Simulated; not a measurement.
# BH3, r2SCAN: a self-consistent calculation at fixed positions

Program: an electronic-structure code (development build), plane waves with its own PAW datasets. The system is an isolated atom, molecule or cluster in a periodic box.

## Input

Lengths are in Å, energies in eV and positions fractional. Keys for the starting density, mixing and convergence are left out.

```yaml
crystal:
  lattice:
    - [9.411844, 0.0, 0.0]
    - [0.0, 8.138379, 0.0]
    - [0.0, 0.0, 9.64785]
  atoms:
    - { symbol: B, position: [0.494897721, 0.489976293, 0.487294774] }
    - { symbol: H, position: [0.449497718, 0.469706374, 0.603782327] }
    - { symbol: H, position: [0.593847025, 0.530293626, 0.471260599] }
    - { symbol: H, position: [0.406152975, 0.474642473, 0.396217673] }
kpoints:
  mp_grid: { grid: [1, 1, 1], shift: [0.0, 0.0, 0.0] }
magnetization:
  spin_polarized: false
scf:
  occupations: { method: methfessel_paxton, width: 0.0524 }
  lower_state_search: "off"
hamiltonian:
  pseudopotentials: { kind: paw }
  xc: r2scan
basis:
  ecutwfc: 500
```

## Result

- Free energy: -202.8018 eV per cell, -50.7005 eV per atom (its zero depends on the PAW datasets)
- Energy extrapolated to zero smearing: -202.8018 eV per cell
- Valence electrons: 6
- k-points at the start of the run: 1
- Spin: not polarised

Electrons near each atom are the smooth valence density's integral over a sphere (radii in Å: B 1.15, H 0.66). The spheres may overlap, only waves up to 11 Å⁻¹ are summed, and the values aren't ionic charges.

| Atom | Electrons |
|---|---|
| B 1 | 3.31 |
| H 2 | 0.79 |
| H 3 | 0.98 |
| H 4 | 0.78 |

Long-wave Fourier components of the smooth valence density, as its integral over the cell times exp(-iG·r), in electrons:

| h k l | d, Å | Re | Im |
|---|---|---|---|
| 0 0 1 | 9.648 | -5.20 | -0.38 |
| 1 0 0 | 9.412 | -5.24 | -0.42 |
| 0 1 0 | 8.138 | -5.54 | -0.32 |
| 1 0 1 | 6.737 | 4.49 | 0.50 |
| 1 0 -1 | 6.737 | 4.60 | -0.03 |
| 0 1 1 | 6.221 | 4.85 | 0.59 |
| 0 1 -1 | 6.221 | 4.75 | -0.13 |
| 1 1 0 | 6.156 | 4.56 | 0.66 |
| 1 -1 0 | 6.156 | 5.13 | 0.09 |
| 1 1 1 | 5.190 | -3.96 | -0.64 |
| 1 1 -1 | 5.190 | -3.96 | -0.21 |
| 1 -1 1 | 5.190 | -4.35 | -0.28 |
| 1 -1 -1 | 5.190 | -4.56 | 0.29 |
| 0 0 2 | 4.824 | 3.31 | 0.62 |

This state isn't known to be the ground state.
